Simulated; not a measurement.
# CY2, r2SCAN: a self-consistent calculation at fixed positions

Program: an electronic-structure code (development build), plane waves with its own PAW datasets. The cell is strained, with displaced atoms. It was generated, and needn't be a real material.

## Input

Lengths are in Å, energies in eV and positions fractional. Keys for the starting density, mixing and convergence are left out.

```yaml
crystal:
  lattice:
    - [2.032522, 3.279758, -0.052659]
    - [-1.79063, 3.140102, -0.017399]
    - [-0.138878, -2.206771, 6.049192]
  atoms:
    - { symbol: C, position: [0.926673, 0.044247, 3.0e-05] }
    - { symbol: "Y", position: [0.172653, 0.273915, 0.714631] }
    - { symbol: "Y", position: [0.67536, 0.793089, 0.218719] }
kpoints:
  mp_grid: { grid: [5, 6, 3], shift: [0.0, 0.5, 0.0] }
magnetization:
  spin_polarized: false
scf:
  occupations: { method: fermi_dirac, width: 0.0137 }
  lower_state_search: "off"
hamiltonian:
  pseudopotentials: { kind: paw }
  xc: r2scan
basis:
  ecutwfc: 500
```

## Result

- Free energy: -7971.5012 eV per cell, -2657.1671 eV per atom (its zero depends on the PAW datasets)
- Energy extrapolated to zero smearing: -7971.5007 eV per cell
- Valence electrons: 26
- k-points at the start of the run: 45
- Spin: not polarised

Electrons near each atom are the smooth valence density's integral over a sphere (radii in Å: C 1.06, Y 1.40). The spheres may overlap, only waves up to 11 Å⁻¹ are summed, and the values aren't ionic charges.

| Atom | Electrons |
|---|---|
| C 1 | 3.52 |
| Y 2 | 8.71 |
| Y 3 | 8.83 |

Long-wave Fourier components of the smooth valence density, as its integral over the cell times exp(-iG·r), in electrons:

| h k l | d, Å | Re | Im |
|---|---|---|---|
| 0 0 1 | 6.024 | 3.50 | -0.08 |
| 1 0 0 | 3.315 | 2.49 | 1.29 |
| 1 0 -1 | 3.202 | -8.35 | -1.76 |
| 1 1 -1 | 3.165 | 1.88 | 0.40 |
| 0 1 0 | 3.131 | 3.05 | -0.79 |
| 0 0 2 | 3.012 | -6.96 | -4.25 |
| 1 1 0 | 2.999 | -7.58 | -2.27 |
| 0 1 -1 | 2.992 | -7.08 | 3.54 |
| 1 0 1 | 2.677 | 9.01 | 6.74 |
| 1 1 -2 | 2.639 | 10.9 | -0.93 |
| 0 1 1 | 2.604 | 10.7 | -0.60 |
| 1 0 -2 | 2.506 | 1.67 | 0.81 |
| 0 1 -2 | 2.381 | 1.26 | -0.24 |
| 1 1 1 | 2.373 | 2.07 | 0.55 |

This state isn't known to be the ground state.
